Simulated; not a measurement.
# N3O6CdCs, r2SCAN: a self-consistent calculation at fixed positions

Program: an electronic-structure code (development build), plane waves with its own PAW datasets. The cell is a slab in vacuum. It was generated, and needn't be a real material.

## Input

Lengths are in Å, energies in eV and positions fractional. Keys for the starting density, mixing and convergence are left out.

```yaml
crystal:
  lattice:
    - [5.447632, 0.0, 0.0]
    - [-0.336659, 5.425089, 0.0]
    - [0.0, 0.0, 13.826046]
  atoms:
    - { symbol: "N", position: [0.447447, 0.033217, 0.134628] }
    - { symbol: "N", position: [0.09434, 0.496631, 0.122791] }
    - { symbol: "N", position: [0.035288, 0.096605, 0.302793] }
    - { symbol: O, position: [0.567515, 0.866763, 0.108022] }
    - { symbol: O, position: [0.00269, 0.614039, 0.055743] }
    - { symbol: O, position: [0.830236, 0.023019, 0.346799] }
    - { symbol: Cd, position: [0.018014, 0.031105, 0.122403] }
    - { symbol: O, position: [0.579681, 0.252476, 0.139216] }
    - { symbol: O, position: [0.064315, 0.589657, 0.21305] }
    - { symbol: O, position: [0.247111, 0.103613, 0.342951] }
    - { symbol: Cs, position: [0.54371, 0.558901, 0.332975] }
kpoints:
  mp_grid: { grid: [4, 4, 1], shift: [0.0, 0.0, 0.0] }
magnetization:
  spin_polarized: false
scf:
  occupations: { method: fermi_dirac }
  lower_state_search: "off"
hamiltonian:
  pseudopotentials: { kind: paw }
  xc: r2scan
basis:
  ecutwfc: 500
```

## Result

- Free energy: -18509.7249 eV per cell, -1682.7023 eV per atom (its zero depends on the PAW datasets)
- Energy extrapolated to zero smearing: -18509.7244 eV per cell
- Valence electrons: 80
- k-points at the start of the run: 10
- Spin: not polarised

Electrons near each atom are the smooth valence density's integral over a sphere (radii in Å: N 1.02, O 0.95, Cd 1.40, Cs 1.40). The spheres may overlap, only waves up to 11 Å⁻¹ are summed, and the values aren't ionic charges.

| Atom | Electrons |
|---|---|
| N 1 | 5.88 |
| N 2 | 5.68 |
| N 3 | 5.71 |
| O 4 | 6.03 |
| O 5 | 5.94 |
| O 6 | 5.83 |
| Cd 7 | 18.44 |
| O 8 | 5.75 |
| O 9 | 5.75 |
| O 10 | 5.88 |
| Cs 11 | 6.69 |

Long-wave Fourier components of the smooth valence density, as its integral over the cell times exp(-iG·r), in electrons:

| h k l | d, Å | Re | Im |
|---|---|---|---|
| 0 0 1 | 13.826 | 23.6 | -58.5 |
| 0 0 2 | 6.913 | -11.8 | -25.0 |
| 1 0 0 | 5.437 | 18.3 | -3.03 |
| 0 1 0 | 5.425 | 19.2 | -3.65 |
| 1 0 1 | 5.060 | 8.34 | -13.6 |
| 1 0 -1 | 5.060 | 14.0 | 10.9 |
| 0 1 1 | 5.050 | 0.84 | -11.9 |
| 0 1 -1 | 5.050 | 9.89 | 17.2 |
| 0 0 3 | 4.609 | -5.74 | -25.2 |
| 1 0 2 | 4.274 | -2.85 | -9.06 |
| 1 0 -2 | 4.274 | 0.98 | 13.6 |
| 0 1 2 | 4.268 | -0.60 | -3.53 |
| 0 1 -2 | 4.268 | -3.31 | 12.1 |
| 1 -1 0 | 3.965 | 9.71 | 0.44 |

This state isn't known to be the ground state.
